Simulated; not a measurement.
# Rh4Sb, r2SCAN: a self-consistent calculation at fixed positions

Program: an electronic-structure code (development build), plane waves with its own PAW datasets. The system is an isolated atom, molecule or cluster in a periodic box.

## Input

Lengths are in Å, energies in eV and positions fractional. Keys for the starting density, mixing and convergence are left out.

```yaml
crystal:
  lattice:
    - [15.465782, 0.0, 0.0]
    - [0.0, 15.353864, 0.0]
    - [0.0, 0.0, 15.53105]
  atoms:
    - { symbol: Rh, position: [0.368961302, 0.371650734, 0.367410759], spin: 1 }
    - { symbol: Sb, position: [0.458868402, 0.460127876, 0.476132314] }
    - { symbol: Rh, position: [0.472748661, 0.383073697, 0.632589241], spin: 1 }
    - { symbol: Rh, position: [0.465769326, 0.628349266, 0.467110831], spin: 1 }
    - { symbol: Rh, position: [0.631038698, 0.439889377, 0.444740517], spin: 1 }
kpoints:
  mp_grid: { grid: [1, 1, 1], shift: [0.0, 0.0, 0.0] }
magnetization:
  spin_polarized: true
scf:
  occupations: { method: gaussian, width: 0.0774 }
hamiltonian:
  pseudopotentials: { kind: paw }
  xc: r2scan
basis:
  ecutwfc: 500
```

## Result

- Free energy: -32144.1987 eV per cell, -6428.8397 eV per atom (its zero depends on the PAW datasets)
- Energy extrapolated to zero smearing: -32144.1987 eV per cell
- Valence electrons: 83
- k-points at the start of the run: 1
- Spin: collinear
- Total spin moment of the cell: about 7.0 μB

Electrons near each atom are the smooth valence density's integral over a sphere (radii in Å: Rh 1.40, Sb 1.40). The spheres may overlap, only waves up to 11 Å⁻¹ are summed, and the values aren't ionic charges. The spin moments are the program's own, from other spheres that don't overlap.

| Atom | Electrons | Spin moment, μB |
|---|---|---|
| Rh 1 | 15.84 | 1.25 |
| Sb 2 | 13.12 | 0.00 |
| Rh 3 | 15.78 | 1.34 |
| Rh 4 | 15.83 | 1.25 |
| Rh 5 | 15.78 | 1.34 |

Long-wave Fourier components of the smooth valence density, as its integral over the cell times exp(-iG·r), in electrons:

| h k l | d, Å | Re | Im |
|---|---|---|---|
| 0 0 1 | 15.531 | -69.0 | -11.3 |
| 1 0 0 | 15.466 | -69.6 | -10.1 |
| 0 1 0 | 15.354 | -65.2 | -20.9 |
| 1 0 1 | 10.959 | 54.2 | 11.2 |
| 1 0 -1 | 10.959 | 62.1 | 0.24 |
| 0 1 1 | 10.919 | 54.1 | 22.0 |
| 0 1 -1 | 10.919 | 55.7 | 4.03 |
| 1 1 0 | 10.896 | 50.1 | 20.1 |
| 1 -1 0 | 10.896 | 59.0 | -9.64 |
| 1 1 1 | 8.920 | -45.5 | -12.4 |
| 1 1 -1 | 8.920 | -44.2 | -9.33 |
| 1 -1 1 | 8.920 | -43.3 | -1.44 |
| 1 -1 -1 | 8.920 | -51.7 | 13.8 |
| 0 0 2 | 7.766 | 36.7 | 20.4 |

This state isn't known to be the ground state.
